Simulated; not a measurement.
# O6Cu3LuBa2, PBE: a self-consistent calculation at fixed positions

Program: an electronic-structure code (development build), plane waves with its own PAW datasets. The cell matches entry 1534028 of the Crystallography Open Database, at 1.042 times its volume per atom.

## Input

Lengths are in Å, energies in eV and positions fractional. Keys for the starting density, mixing and convergence are left out.

```yaml
crystal:
  lattice:
    - [3.892394, 0.0, 0.0]
    - [0.0, 3.892394, 0.0]
    - [0.0, 0.0, 12.002874]
  atoms:
    - { symbol: O, position: [0.0, 0.0, 0.1521] }
    - { symbol: O, position: [0.0, 0.0, 0.8479] }
    - { symbol: Cu, position: [0.0, 0.0, 0.3636] }
    - { symbol: Cu, position: [0.0, 0.0, 0.6364] }
    - { symbol: Lu, position: [0.5, 0.5, 0.5] }
    - { symbol: Ba, position: [0.5, 0.5, 0.1957] }
    - { symbol: Ba, position: [0.5, 0.5, 0.8043] }
    - { symbol: Cu, position: [0.0, 0.0, 0.0] }
    - { symbol: O, position: [0.0, 0.5, 0.3816] }
    - { symbol: O, position: [0.5, 0.0, 0.3816] }
    - { symbol: O, position: [0.0, 0.5, 0.6184] }
    - { symbol: O, position: [0.5, 0.0, 0.6184] }
kpoints:
  mp_grid: { grid: [5, 5, 2], shift: [0.0, 0.0, 0.0] }
magnetization:
  spin_polarized: false
scf:
  occupations: { method: fermi_dirac }
  lower_state_search: "off"
hamiltonian:
  pseudopotentials: { kind: paw }
  xc: pbe
basis:
  ecutwfc: 420
```

## Result

- Free energy: -49919.2136 eV per cell, -4159.9345 eV per atom (its zero depends on the PAW datasets)
- Energy extrapolated to zero smearing: -49919.1710 eV per cell
- Valence electrons: 138
- k-points at the start of the run: 12
- Spin: not polarised

Electrons near each atom are the smooth valence density's integral over a sphere (radii in Å: O 0.95, Cu 1.40, Lu 1.40, Ba 1.40). The spheres may overlap, only waves up to 11 Å⁻¹ are summed, and the values aren't ionic charges.

| Atom | Electrons |
|---|---|
| O 1 | 5.61 |
| O 2 | 5.61 |
| Cu 3 | 19.05 |
| Cu 4 | 19.05 |
| Lu 5 | 22.85 |
| Ba 6 | 7.39 |
| Ba 7 | 7.39 |
| Cu 8 | 19.05 |
| O 9 | 5.66 |
| O 10 | 5.66 |
| O 11 | 5.66 |
| O 12 | 5.66 |

Long-wave Fourier components of the smooth valence density, as its integral over the cell times exp(-iG·r), in electrons:

| h k l | d, Å | Re | Im |
|---|---|---|---|
| 0 0 1 | 12.003 | -34.4 | 0.00 |
| 0 0 2 | 6.001 | 21.4 | 0.00 |
| 0 0 3 | 4.001 | 17.1 | 0.00 |
| 0 1 0 | 3.892 | 28.6 | 0.00 |
| 1 0 0 | 3.892 | 28.6 | 0.00 |
| 0 1 1 | 3.703 | 17.0 | 0.00 |
| 0 1 -1 | 3.703 | 17.0 | 0.00 |
| 1 0 1 | 3.703 | 17.0 | 0.00 |
| 1 0 -1 | 3.703 | 17.0 | 0.00 |
| 0 1 2 | 3.266 | -4.20 | 0.00 |
| 0 1 -2 | 3.266 | -4.20 | 0.00 |
| 1 0 2 | 3.266 | -4.20 | 0.00 |
| 1 0 -2 | 3.266 | -4.20 | 0.00 |
| 0 0 4 | 3.001 | -19.4 | 0.00 |

This state isn't known to be the ground state.
